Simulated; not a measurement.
# CuAlSe2S, r2SCAN with spin-orbit coupling: a self-consistent calculation at fixed positions

Program: an electronic-structure code (development build), plane waves with its own PAW datasets. The cell is a crystal's, with a point defect. It was generated, and needn't be a real material.

## Input

Lengths are in Å, energies in eV and positions fractional. Keys for the starting density, mixing and convergence are left out.

```yaml
crystal:
  lattice:
    - [3.641244, -0.034855, 0.017785]
    - [-1.850807, 3.190961, -0.008368]
    - [0.034757, 0.001184, 7.442709]
  atoms:
    - { symbol: Cu, position: [0.313826, 0.749577, 0.570295], spin: 1, spin_axis: [0.00467, 0.00016, 0.99999] }
    - { symbol: Al, position: [0.966493, 0.96718, 0.974685] }
    - { symbol: Se, position: [0.355803, 0.699144, 0.186848] }
    - { symbol: Se, position: [0.67732, 0.317118, 0.800393] }
    - { symbol: S, position: [0.793237, 0.290872, 0.273254] }
kpoints:
  mp_grid: { grid: [6, 6, 3], shift: [0.0, 0.5, 0.0] }
magnetization:
  noncollinear: true
  spin_orbit: true
scf:
  occupations: { method: fermi_dirac }
hamiltonian:
  pseudopotentials: { kind: paw_fr }
  xc: r2scan
basis:
  ecutwfc: 500
```

## Result

- Free energy: -19021.1678 eV per cell, -3804.2336 eV per atom (its zero depends on the PAW datasets)
- Energy extrapolated to zero smearing: -19021.1425 eV per cell
- Valence electrons: 60
- k-points at the start of the run: 108
- Spin: spinor wavefunctions, with every site's spin moment under 0.01 μB

Electrons near each atom are the smooth valence density's integral over a sphere (radii in Å: Cu 1.40, Al 1.40, Se 1.40, S 1.32). The spheres may overlap, only waves up to 11 Å⁻¹ are summed, and the values aren't ionic charges.

| Atom | Electrons |
|---|---|
| Cu 1 | 18.19 |
| Al 2 | 2.33 |
| Se 3 | 16.07 |
| Se 4 | 15.31 |
| S 5 | 6.14 |

Long-wave Fourier components of the smooth valence density, as its integral over the cell times exp(-iG·r), in electrons:

| h k l | d, Å | Re | Im |
|---|---|---|---|
| 0 0 1 | 7.442 | -4.50 | 3.37 |
| 0 0 2 | 3.721 | -10.8 | -12.4 |
| 1 -1 0 | 3.184 | -29.5 | 6.56 |
| 0 1 0 | 3.173 | -8.32 | 12.6 |
| 1 0 0 | 3.132 | -16.3 | -9.55 |
| 1 -1 1 | 2.936 | 22.0 | -8.55 |
| 0 1 1 | 2.919 | 7.91 | -12.1 |
| 1 -1 -1 | 2.919 | -5.37 | -0.06 |
| 0 1 -1 | 2.918 | -12.2 | -11.3 |
| 1 0 1 | 2.896 | -7.45 | 9.98 |
| 1 0 -1 | 2.878 | 10.0 | 12.8 |
| 0 0 3 | 2.481 | -18.9 | 12.5 |
| 1 -1 2 | 2.429 | 16.1 | 12.6 |
| 0 1 2 | 2.415 | 27.5 | 10.2 |

This state isn't known to be the ground state.
